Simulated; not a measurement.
# Au2SrH2Ga2AsAl2, LDA: a self-consistent calculation at fixed positions

Program: an electronic-structure code (development build), plane waves with its own PAW datasets. The cell is a stack of two films. It was generated, and needn't be a real material.

## Input

Lengths are in Å, energies in eV and positions fractional. Keys for the starting density, mixing and convergence are left out.

```yaml
crystal:
  lattice:
    - [4.158048, 0.023289, 0.041579]
    - [2.109835, 5.422536, -0.018921]
    - [0.086008, -0.062091, 8.398004]
  atoms:
    - { symbol: Au, position: [0.477226, 0.926175, 0.153904] }
    - { symbol: Au, position: [0.04319, 0.820903, 0.359069] }
    - { symbol: Sr, position: [0.200677, 0.476174, 0.066054] }
    - { symbol: H, position: [0.637407, 0.587255, 0.325604] }
    - { symbol: H, position: [0.916592, 0.148558, 0.186742] }
    - { symbol: Ga, position: [0.953376, 0.730611, 0.718366] }
    - { symbol: Ga, position: [0.216578, 0.281883, 0.82618] }
    - { symbol: As, position: [0.64668, 0.406749, 0.52907] }
    - { symbol: Al, position: [0.814609, 0.055097, 0.915751] }
    - { symbol: Al, position: [0.431731, 0.942113, 0.642835] }
kpoints:
  mp_grid: { grid: [5, 4, 2], shift: [0.5, 0.0, 0.0] }
magnetization:
  spin_polarized: false
scf:
  occupations: { method: fermi_dirac, width: 0.1323 }
  lower_state_search: "off"
hamiltonian:
  pseudopotentials: { kind: paw }
  xc: lda
basis:
  ecutwfc: 420
```

## Result

- Free energy: -42414.2249 eV per cell, -4241.4225 eV per atom (its zero depends on the PAW datasets)
- Energy extrapolated to zero smearing: -42414.1092 eV per cell
- Valence electrons: 97
- k-points at the start of the run: 22
- Spin: not polarised

Electrons near each atom are the smooth valence density's integral over a sphere (radii in Å: Au 1.40, Sr 1.40, H 0.66, Ga 1.40, As 1.40, Al 1.40). The spheres may overlap, only waves up to 11 Å⁻¹ are summed, and the values aren't ionic charges.

| Atom | Electrons |
|---|---|
| Au 1 | 17.84 |
| Au 2 | 17.76 |
| Sr 3 | 8.28 |
| H 4 | 0.50 |
| H 5 | 0.51 |
| Ga 6 | 12.28 |
| Ga 7 | 12.50 |
| As 8 | 13.65 |
| Al 9 | 2.18 |
| Al 10 | 2.16 |

Long-wave Fourier components of the smooth valence density, as its integral over the cell times exp(-iG·r), in electrons:

| h k l | d, Å | Re | Im |
|---|---|---|---|
| 0 0 1 | 8.396 | -3.21 | -4.99 |
| 0 1 0 | 5.410 | 2.78 | 13.4 |
| 0 1 -1 | 4.579 | -7.91 | 9.50 |
| 0 1 1 | 4.517 | 23.3 | -24.0 |
| 0 0 2 | 4.198 | -9.20 | -3.67 |
| 1 1 0 | 3.896 | -7.84 | 12.6 |
| 1 0 0 | 3.866 | 6.11 | -7.84 |
| 1 1 1 | 3.553 | -32.4 | -11.8 |
| 1 0 1 | 3.544 | -8.84 | -7.06 |
| 1 1 -1 | 3.515 | -21.5 | 5.21 |
| 1 0 -1 | 3.479 | -5.63 | -25.8 |
| 0 1 -2 | 3.341 | -17.2 | -13.5 |
| 0 1 2 | 3.293 | -11.7 | -14.0 |
| 1 0 2 | 2.879 | -2.96 | 28.1 |

This state isn't known to be the ground state.
